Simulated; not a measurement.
# LaO3Al, r2SCAN: a self-consistent calculation at fixed positions

Program: an electronic-structure code (development build), plane waves with its own PAW datasets. The cell matches entry 8103607 of the Crystallography Open Database, at 1.004 times its volume per atom.

## Input

Lengths are in Å, energies in eV and positions fractional. Keys for the starting density, mixing and convergence are left out.

```yaml
crystal:
  lattice:
    - [3.82075331, 0.0, 0.0]
    - [0.0, 3.82075331, 0.0]
    - [0.0, 0.0, 3.82075331]
  atoms:
    - { symbol: La, position: [0.5, 0.5, 0.5] }
    - { symbol: O, position: [0.5, 0.0, 0.0] }
    - { symbol: O, position: [0.0, 0.5, 0.0] }
    - { symbol: O, position: [0.0, 0.0, 0.5] }
    - { symbol: Al, position: [0.0, 0.0, 0.0] }
kpoints:
  mp_grid: { grid: [5, 5, 5], shift: [0.5, 0.5, 0.5] }
magnetization:
  spin_polarized: false
scf:
  occupations: { method: gaussian, width: 0.0213 }
hamiltonian:
  pseudopotentials: { kind: paw }
  xc: r2scan
basis:
  ecutwfc: 500
```

## Result

- Free energy: -8521.0859 eV per cell, -1704.2172 eV per atom (its zero depends on the PAW datasets)
- Energy extrapolated to zero smearing: -8521.0859 eV per cell
- Valence electrons: 32
- k-points at the start of the run: 10
- Spin: not polarised

Electrons near each atom are the smooth valence density's integral over a sphere (radii in Å: La 1.40, O 0.95, Al 1.40). The spheres may overlap, only waves up to 11 Å⁻¹ are summed, and the values aren't ionic charges.

| Atom | Electrons |
|---|---|
| La 1 | 8.11 |
| O 2 | 5.83 |
| O 3 | 5.83 |
| O 4 | 5.83 |
| Al 5 | 3.84 |

Long-wave Fourier components of the smooth valence density, as its integral over the cell times exp(-iG·r), in electrons:

| h k l | d, Å | Re | Im |
|---|---|---|---|
| 0 0 1 | 3.821 | 0.51 | 0.00 |
| 0 1 0 | 3.821 | 0.51 | 0.00 |
| 1 0 0 | 3.821 | 0.51 | 0.00 |
| 0 1 1 | 2.702 | -0.71 | 0.00 |
| 0 1 -1 | 2.702 | -0.71 | 0.00 |
| 1 0 1 | 2.702 | -0.71 | 0.00 |
| 1 0 -1 | 2.702 | -0.71 | 0.00 |
| 1 1 0 | 2.702 | -0.71 | 0.00 |
| 1 -1 0 | 2.702 | -0.71 | 0.00 |
| 1 1 1 | 2.206 | -12.5 | 0.00 |
| 1 1 -1 | 2.206 | -12.5 | 0.00 |
| 1 -1 1 | 2.206 | -12.5 | 0.00 |
| 1 -1 -1 | 2.206 | -12.5 | 0.00 |
| 0 0 2 | 1.910 | 9.62 | 0.00 |

This state isn't known to be the ground state.
